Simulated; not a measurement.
# YTaBa2O6, BLYP: a self-consistent calculation at fixed positions

Program: an electronic-structure code (development build), plane waves with its own PAW datasets. The cell is strained, with displaced atoms. It was generated, and needn't be a real material.

## Input

Lengths are in Å, energies in eV and positions fractional. Keys for the starting density, mixing and convergence are left out.

```yaml
crystal:
  lattice:
    - [0.001277, 4.172777, 4.146712]
    - [4.064926, -0.016615, 4.164605]
    - [4.036201, 4.161945, 0.012109]
  atoms:
    - { symbol: "Y", position: [0.984156, 0.996049, 0.02047] }
    - { symbol: Ta, position: [0.492001, 0.517423, 0.512398] }
    - { symbol: Ba, position: [0.247982, 0.257405, 0.246263] }
    - { symbol: Ba, position: [0.754877, 0.74377, 0.761794] }
    - { symbol: O, position: [0.730946, 0.253479, 0.282622] }
    - { symbol: O, position: [0.238581, 0.754971, 0.269112] }
    - { symbol: O, position: [0.254464, 0.755432, 0.717855] }
    - { symbol: O, position: [0.74607, 0.258755, 0.744257] }
    - { symbol: O, position: [0.243467, 0.248891, 0.747157] }
    - { symbol: O, position: [0.75089, 0.726405, 0.275689] }
kpoints:
  mp_grid: { grid: [4, 4, 4], shift: [0.0, 0.5, 0.0] }
magnetization:
  spin_polarized: false
scf:
  occupations: { method: fermi_dirac }
  lower_state_search: "off"
hamiltonian:
  pseudopotentials: { kind: paw }
  xc: blyp
basis:
  ecutwfc: 420
```

## Result

- Free energy: -29186.3102 eV per cell, -2918.6310 eV per atom (its zero depends on the PAW datasets)
- Energy extrapolated to zero smearing: -29186.3102 eV per cell
- Valence electrons: 80
- k-points at the start of the run: 32
- Spin: not polarised

Electrons near each atom are the smooth valence density's integral over a sphere (radii in Å: Y 1.40, Ta 1.40, Ba 1.40, O 0.95). The spheres may overlap, only waves up to 11 Å⁻¹ are summed, and the values aren't ionic charges.

| Atom | Electrons |
|---|---|
| Y 1 | 9.58 |
| Ta 2 | 12.08 |
| Ba 3 | 7.41 |
| Ba 4 | 7.41 |
| O 5 | 5.80 |
| O 6 | 5.77 |
| O 7 | 5.89 |
| O 8 | 5.77 |
| O 9 | 5.74 |
| O 10 | 5.83 |

Long-wave Fourier components of the smooth valence density, as the integral over the cell of the density times exp(-iG·r), in electrons:

| h k l | d, Å | Re | Im |
|---|---|---|---|
| 0 1 0 | 4.787 | -2.85 | 1.04 |
| 1 1 1 | 4.761 | -3.14 | 1.13 |
| 1 0 0 | 4.759 | -1.58 | 0.29 |
| 0 0 1 | 4.742 | -5.04 | -0.19 |
| 1 0 1 | 4.176 | 15.3 | -0.24 |
| 1 1 0 | 4.149 | 15.4 | -0.26 |
| 0 1 1 | 4.050 | 15.4 | -2.52 |
| 0 1 -1 | 2.945 | 9.10 | -0.82 |
| 2 1 1 | 2.941 | 9.05 | -0.28 |
| 1 -1 0 | 2.917 | 8.88 | -0.68 |
| 1 2 1 | 2.909 | 8.78 | -3.22 |
| 1 1 2 | 2.897 | 9.09 | -2.28 |
| 1 0 -1 | 2.888 | 8.90 | 1.66 |
| 1 -1 1 | 2.517 | -0.17 | -0.41 |

This state isn't known to be the ground state.
